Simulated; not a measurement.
# Bi2Ag2K4, r2SCAN: a self-consistent calculation at fixed positions

Program: an electronic-structure code (development build), plane waves with its own PAW datasets. The cell is disordered. It was generated, and needn't be a real material.

## Input

Lengths are in Å, energies in eV and positions fractional. Keys for the starting density, mixing and convergence are left out.

```yaml
crystal:
  lattice:
    - [6.609418, 0.970878, -0.413551]
    - [2.17169, 7.159558, -0.035985]
    - [-0.45311, -0.095428, 6.656691]
  atoms:
    - { symbol: Bi, position: [0.145283, 0.057569, 0.866621] }
    - { symbol: Bi, position: [0.549381, 0.488875, 0.130639] }
    - { symbol: Ag, position: [0.512342, 0.909715, 0.214474] }
    - { symbol: Ag, position: [0.061951, 0.694485, 0.972316] }
    - { symbol: K, position: [0.089528, 0.331956, 0.320496] }
    - { symbol: K, position: [0.012257, 0.841565, 0.451671] }
    - { symbol: K, position: [0.612957, 0.109693, 0.816243] }
    - { symbol: K, position: [0.620576, 0.614146, 0.618068] }
kpoints:
  mp_grid: { grid: [3, 3, 3], shift: [0.0, 0.0, 0.5] }
magnetization:
  spin_polarized: false
scf:
  occupations: { method: methfessel_paxton, width: 0.0122 }
  lower_state_search: "off"
hamiltonian:
  pseudopotentials: { kind: paw }
  xc: r2scan
basis:
  ecutwfc: 500
```

## Result

- Free energy: -46199.9406 eV per cell, -5774.9926 eV per atom (its zero depends on the PAW datasets)
- Energy extrapolated to zero smearing: -46199.9405 eV per cell
- Valence electrons: 104
- k-points at the start of the run: 14
- Spin: not polarised

Electrons near each atom are the smooth valence density's integral over a sphere (radii in Å: Bi 1.40, Ag 1.40, K 1.40). The spheres may overlap, only waves up to 11 Å⁻¹ are summed, and the values aren't ionic charges.

| Atom | Electrons |
|---|---|
| Bi 1 | 12.87 |
| Bi 2 | 12.84 |
| Ag 3 | 17.95 |
| Ag 4 | 17.93 |
| K 5 | 7.84 |
| K 6 | 7.84 |
| K 7 | 7.86 |
| K 8 | 7.84 |

Long-wave Fourier components of the smooth valence density, as the integral over the cell of the density times exp(-iG·r), in electrons:

| h k l | d, Å | Re | Im |
|---|---|---|---|
| 0 1 0 | 6.769 | 8.54 | 20.0 |
| 0 0 1 | 6.614 | 25.6 | -10.8 |
| 1 0 0 | 6.008 | -2.92 | -5.88 |
| 1 1 0 | 5.908 | -0.92 | -3.85 |
| 0 1 1 | 4.777 | 6.22 | 11.0 |
| 1 0 -1 | 4.757 | 0.07 | -25.1 |
| 0 1 -1 | 4.685 | -4.77 | 0.06 |
| 1 1 -1 | 4.662 | 11.6 | -2.88 |
| 1 0 1 | 4.191 | 2.12 | 6.84 |
| 1 1 1 | 4.188 | -2.03 | 20.1 |
| 1 -1 0 | 3.768 | -0.76 | -10.2 |
| 1 2 0 | 3.695 | -26.5 | -3.48 |
| 1 -1 -1 | 3.409 | -24.3 | -17.4 |
| 0 2 0 | 3.384 | 7.53 | -2.18 |

This state isn't known to be the ground state.
